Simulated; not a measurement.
# Ag2N2Mn6O, PBE: a self-consistent calculation at fixed positions

Program: an electronic-structure code (development build), plane waves with its own PAW datasets. The cell is a crystal's, with a point defect. It was generated, and needn't be a real material.

## Input

Lengths are in Å, energies in eV and positions fractional. Keys for the starting density, mixing and convergence are left out.

```yaml
crystal:
  lattice:
    - [8.234743, -0.009385, -0.044145]
    - [-0.004693, 4.16639, -0.020171]
    - [-0.022072, -0.020171, 4.09581]
  atoms:
    - { symbol: Ag, position: [0.982369, 0.00645, 0.018542] }
    - { symbol: Ag, position: [0.516178, 0.003627, 0.00742] }
    - { symbol: "N", position: [0.235236, 0.493531, 0.493704] }
    - { symbol: "N", position: [0.761742, 0.515735, 0.528658] }
    - { symbol: Mn, position: [0.005845, 0.494005, 0.491766] }
    - { symbol: Mn, position: [0.505932, 0.55381, 0.491541] }
    - { symbol: Mn, position: [0.250796, 0.991353, 0.515897] }
    - { symbol: Mn, position: [0.745154, 0.995758, 0.497226] }
    - { symbol: Mn, position: [0.24807, 0.506047, 0.967654] }
    - { symbol: Mn, position: [0.748135, 0.492533, 0.00941] }
    - { symbol: O, position: [0.535792, 0.96076, 0.451963] }
kpoints:
  mp_grid: { grid: [3, 4, 5], shift: [0.0, 0.5, 0.0] }
magnetization:
  spin_polarized: false
scf:
  occupations: { method: fermi_dirac }
  lower_state_search: "off"
hamiltonian:
  pseudopotentials: { kind: paw }
  xc: pbe
basis:
  ecutwfc: 420
```

## Result

- Free energy: -39901.7601 eV per cell, -3627.4327 eV per atom (its zero depends on the PAW datasets)
- Energy extrapolated to zero smearing: -39901.3753 eV per cell
- Valence electrons: 144
- k-points at the start of the run: 30
- Spin: not polarised

Electrons near each atom are the smooth valence density's integral over a sphere (radii in Å: Ag 1.40, N 1.02, Mn 1.40, O 0.95). The spheres may overlap, only waves up to 11 Å⁻¹ are summed, and the values aren't ionic charges.

| Atom | Electrons |
|---|---|
| Ag 1 | 18.09 |
| Ag 2 | 18.56 |
| N 3 | 4.94 |
| N 4 | 4.91 |
| Mn 5 | 14.70 |
| Mn 6 | 15.16 |
| Mn 7 | 14.41 |
| Mn 8 | 15.24 |
| Mn 9 | 14.50 |
| Mn 10 | 14.57 |
| O 11 | 5.96 |

Long-wave Fourier components of the smooth valence density, as its integral over the cell times exp(-iG·r), in electrons:

| h k l | d, Å | Re | Im |
|---|---|---|---|
| 1 0 0 | 8.234 | -5.23 | 5.07 |
| 0 1 0 | 4.166 | 3.45 | 4.99 |
| 2 0 0 | 4.117 | 1.77 | -5.07 |
| 0 0 1 | 4.096 | -6.87 | -1.86 |
| 1 -1 0 | 3.721 | -6.64 | 9.83 |
| 1 1 0 | 3.714 | -5.69 | -1.61 |
| 1 0 -1 | 3.683 | -0.06 | 1.77 |
| 1 0 1 | 3.651 | 8.25 | 2.66 |
| 0 1 -1 | 2.935 | 6.28 | -2.67 |
| 2 -1 0 | 2.932 | 13.7 | -2.31 |
| 2 1 0 | 2.925 | 15.0 | 2.26 |
| 2 0 -1 | 2.919 | 7.14 | 10.7 |
| 0 1 1 | 2.906 | 6.52 | -9.20 |
| 2 0 1 | 2.888 | 6.02 | -3.21 |

This state isn't known to be the ground state.
